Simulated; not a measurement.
# Sr2H2Ge2Ga2, PBE: a self-consistent calculation at fixed positions

Program: an electronic-structure code (development build), plane waves with its own PAW datasets. The cell is a known structure type with other elements put in, at an estimated volume, with no exact symmetry. It was generated, and needn't be a real material.

## Input

Lengths are in Å, energies in eV and positions fractional. Keys for the starting density, mixing and convergence are left out.

```yaml
crystal:
  lattice:
    - [4.30194184, -0.12863503, -5.01469982]
    - [-2.12906371, 3.71601133, 0.11326837]
    - [4.20266088, 0.12190723, 4.93034303]
  atoms:
    - { symbol: Sr, position: [0.004859, 0.977413, 0.990396] }
    - { symbol: Sr, position: [0.511654, 0.993174, 0.499631] }
    - { symbol: H, position: [0.375397, 0.317431, 0.282106] }
    - { symbol: H, position: [0.880008, 0.353395, 0.79569] }
    - { symbol: Ge, position: [0.456479, 0.666432, 0.877388] }
    - { symbol: Ge, position: [0.947333, 0.684368, 0.375106] }
    - { symbol: Ga, position: [0.060095, 0.364598, 0.61685] }
    - { symbol: Ga, position: [0.539118, 0.298554, 0.105708] }
kpoints:
  mp_grid: { grid: [3, 5, 3], shift: [0.5, 0.5, 0.5] }
magnetization:
  spin_polarized: false
scf:
  occupations: { method: cold, width: 0.2626 }
hamiltonian:
  pseudopotentials: { kind: paw }
  xc: pbe
basis:
  ecutwfc: 420
```

## Result

- Free energy: -23279.8710 eV per cell, -2909.9839 eV per atom (its zero depends on the PAW datasets)
- Energy extrapolated to zero smearing: -23279.8710 eV per cell
- Valence electrons: 76
- k-points at the start of the run: 23
- Spin: not polarised

Electrons near each atom are the smooth valence density's integral over a sphere (radii in Å: Sr 1.40, H 0.66, Ge 1.40, Ga 1.40). The spheres may overlap, only waves up to 11 Å⁻¹ are summed, and the values aren't ionic charges.

| Atom | Electrons |
|---|---|
| Sr 1 | 8.10 |
| Sr 2 | 8.05 |
| H 3 | 0.68 |
| H 4 | 0.68 |
| Ge 5 | 13.05 |
| Ge 6 | 12.99 |
| Ga 7 | 12.18 |
| Ga 8 | 12.22 |

Long-wave Fourier components of the smooth valence density, as its integral over the cell times exp(-iG·r), in electrons:

| h k l | d, Å | Re | Im |
|---|---|---|---|
| 0 0 1 | 5.944 | 0.71 | 0.93 |
| 1 0 0 | 5.901 | -0.61 | -0.44 |
| 1 0 -1 | 4.967 | -26.3 | 0.49 |
| 1 -1 0 | 4.007 | -1.09 | -1.42 |
| 0 1 -1 | 3.855 | 2.14 | 1.44 |
| 0 1 0 | 3.711 | -8.91 | 1.89 |
| 1 -1 1 | 3.691 | -11.5 | -2.56 |
| 1 0 1 | 3.688 | -10.3 | -1.03 |
| 1 -1 -1 | 3.047 | 39.3 | 0.00 |
| 1 0 -2 | 3.030 | 0.27 | -0.25 |
| 2 -1 0 | 3.024 | 12.4 | -3.66 |
| 2 0 -1 | 3.012 | -0.26 | 0.95 |
| 0 0 2 | 2.972 | 11.1 | 2.78 |
| 2 0 0 | 2.950 | 39.3 | 0.91 |

This state isn't known to be the ground state.
